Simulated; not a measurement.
# S4CrNb2, PBEsol with spin-orbit coupling: a self-consistent calculation at fixed positions

Program: an electronic-structure code (development build), plane waves with its own PAW datasets. The cell is a known structure type with other elements put in, then strained and with its atoms displaced. It was generated, and needn't be a real material.

## Input

Lengths are in Å, energies in eV and positions fractional. Keys for the starting density, mixing and convergence are left out.

```yaml
crystal:
  lattice:
    - [-0.131501, 3.25146, -0.018777]
    - [4.004746, -1.805503, 5.151663]
    - [2.979883, -0.085232, -5.117735]
  atoms:
    - { symbol: S, position: [0.664649, 0.28552, 0.9782] }
    - { symbol: S, position: [0.312846, 0.743109, 0.026877] }
    - { symbol: Cr, position: [0.053752, 0.017703, 0.036065], spin: 3, spin_axis: [-0.04041, 0.99917, -0.00577] }
    - { symbol: S, position: [0.956978, 0.812596, 0.562877] }
    - { symbol: S, position: [0.134594, 0.200661, 0.461906] }
    - { symbol: Nb, position: [0.305458, 0.484899, 0.270267], spin: 1, spin_axis: [-0.04041, 0.99917, -0.00577] }
    - { symbol: Nb, position: [0.716749, 0.459934, 0.620548], spin: 1, spin_axis: [-0.04041, 0.99917, -0.00577] }
kpoints:
  mp_grid: { grid: [6, 3, 4], shift: [0.5, 0.5, 0.0] }
magnetization:
  noncollinear: true
  spin_orbit: true
scf:
  occupations: { method: gaussian, width: 0.2319 }
hamiltonian:
  pseudopotentials: { kind: paw_fr }
  xc: pbesol
basis:
  ecutwfc: 420
```

## Result

- Free energy: -15886.0166 eV per cell, -2269.4309 eV per atom (its zero depends on the PAW datasets)
- Energy extrapolated to zero smearing: -15885.9730 eV per cell
- Valence electrons: 64
- k-points at the start of the run: 72
- Spin: spinor wavefunctions
- Total spin moment of the cell: about (-2.4, 0.2, 1.6) μB

Electrons near each atom are the smooth valence density's integral over a sphere (radii in Å: S 1.32, Cr 1.40, Nb 1.40). The spheres may overlap, only waves up to 11 Å⁻¹ are summed, and the values aren't ionic charges. The spin moments are the program's own, under a smooth weight round each atom that overlaps its neighbours', so an atom can show some of a neighbour's spin and they needn't add up to the total.

| Atom | Electrons | Spin moment (x, y, z), μB |
|---|---|---|
| S 1 | 5.63 | -0.01, 0.00, 0.01 |
| S 2 | 5.42 | -0.02, 0.00, 0.01 |
| Cr 3 | 13.50 | -2.04, 0.22, 1.34 |
| S 4 | 5.37 | 0.00, 0.00, 0.00 |
| S 5 | 5.89 | -0.02, 0.00, 0.01 |
| Nb 6 | 11.78 | 0.01, 0.00, -0.01 |
| Nb 7 | 11.95 | -0.03, 0.00, 0.02 |

Long-wave Fourier components of the smooth valence density, as its integral over the cell times exp(-iG·r), in electrons:

| h k l | d, Å | Re | Im |
|---|---|---|---|
| 0 1 0 | 5.979 | -6.80 | -5.07 |
| 0 0 1 | 5.471 | 3.20 | -5.42 |
| 0 1 -1 | 5.128 | 16.7 | 0.21 |
| 0 1 1 | 3.435 | 12.9 | 1.13 |
| 1 -1 0 | 3.191 | 12.0 | -4.77 |
| 0 2 -1 | 3.185 | 5.26 | 0.81 |
| 1 0 0 | 3.074 | 7.02 | -4.40 |
| 0 2 0 | 2.990 | 12.7 | 3.93 |
| 0 1 -2 | 2.950 | 12.6 | -1.17 |
| 1 0 -1 | 2.871 | 16.3 | -5.62 |
| 1 -1 1 | 2.815 | 12.0 | -2.70 |
| 0 0 2 | 2.736 | 10.1 | -9.12 |
| 1 -1 -1 | 2.701 | -8.73 | 6.50 |
| 1 -2 0 | 2.612 | 8.46 | 0.59 |

This state isn't known to be the ground state.
